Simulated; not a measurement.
# Li2CaF8Hf, a composed functional: a self-consistent calculation at fixed positions

Program: an electronic-structure code (development build), plane waves with its own PAW datasets. The cell is a known structure type with other elements put in, at an estimated volume, with no exact symmetry. It was generated, and needn't be a real material.

## Input

Lengths are in Å, energies in eV and positions fractional. Keys for the starting density, mixing and convergence are left out.

```yaml
crystal:
  lattice:
    - [0.17027536, 5.19584219, -0.0736938]
    - [5.14908521, 0.17027536, 0.08484345]
    - [2.5722434, 2.75900466, -5.50502311]
  atoms:
    - { symbol: Li, position: [0.525657, 0.469245, 0.984649] }
    - { symbol: Ca, position: [0.005388, 0.025399, 0.992038] }
    - { symbol: F, position: [0.529245, 0.683195, 0.184529] }
    - { symbol: F, position: [0.273682, 0.76435, 0.830153] }
    - { symbol: F, position: [0.267194, 0.134061, 0.168327] }
    - { symbol: F, position: [0.899775, 0.434238, 0.819388] }
    - { symbol: F, position: [0.009262, 0.591155, 0.365085] }
    - { symbol: F, position: [0.393098, 0.366874, 0.657087] }
    - { symbol: F, position: [0.608343, 0.04263, 0.372] }
    - { symbol: F, position: [0.946042, 0.016099, 0.64715] }
    - { symbol: Hf, position: [0.269039, 0.776568, 0.49682] }
    - { symbol: Li, position: [0.753098, 0.241029, 0.511792] }
kpoints:
  mp_grid: { grid: [4, 4, 3], shift: [0.5, 0.0, 0.0] }
magnetization:
  spin_polarized: false
scf:
  occupations: { method: fermi_dirac }
  lower_state_search: "off"
hamiltonian:
  pseudopotentials: { kind: paw }
  xc: { exchange: { rpw86: 0.12, rpbe: 0.88 }, correlation: pbe }
basis:
  ecutwfc: 420
```

## Result

- Free energy: -24482.2150 eV per cell, -2040.1846 eV per atom (its zero depends on the PAW datasets)
- Energy extrapolated to zero smearing: -24482.2150 eV per cell
- Valence electrons: 98
- k-points at the start of the run: 24
- Spin: not polarised

Electrons near each atom are the smooth valence density's integral over a sphere (radii in Å: Li 1.40, Ca 1.40, F 0.96, Hf 1.40). The spheres may overlap, only waves up to 11 Å⁻¹ are summed, and the values aren't ionic charges.

| Atom | Electrons |
|---|---|
| Li 1 | 3.51 |
| Ca 2 | 8.58 |
| F 3 | 6.73 |
| F 4 | 6.76 |
| F 5 | 6.74 |
| F 6 | 6.77 |
| F 7 | 6.71 |
| F 8 | 6.75 |
| F 9 | 6.79 |
| F 10 | 6.76 |
| Hf 11 | 23.92 |
| Li 12 | 3.97 |

Long-wave Fourier components of the smooth valence density, as its integral over the cell times exp(-iG·r), in electrons:

| h k l | d, Å | Re | Im |
|---|---|---|---|
| 0 0 1 | 5.507 | -19.0 | 1.38 |
| 1 0 1 | 4.746 | 6.12 | 23.1 |
| 0 1 0 | 4.718 | 7.88 | 18.3 |
| 1 0 0 | 4.639 | 2.45 | -24.6 |
| 0 1 1 | 4.598 | 2.69 | -21.1 |
| 1 1 1 | 3.778 | -13.0 | 4.20 |
| 1 -1 0 | 3.534 | -16.4 | -0.12 |
| 1 1 0 | 3.120 | 23.7 | -6.15 |
| 1 1 2 | 3.110 | 22.6 | -6.51 |
| 1 0 2 | 3.039 | -2.34 | -3.87 |
| 0 1 -1 | 3.036 | -5.97 | -8.84 |
| 1 -1 1 | 3.035 | 25.2 | 0.12 |
| 1 0 -1 | 2.955 | 2.30 | 1.83 |
| 0 1 2 | 2.941 | 0.20 | 6.52 |

This state isn't known to be the ground state.
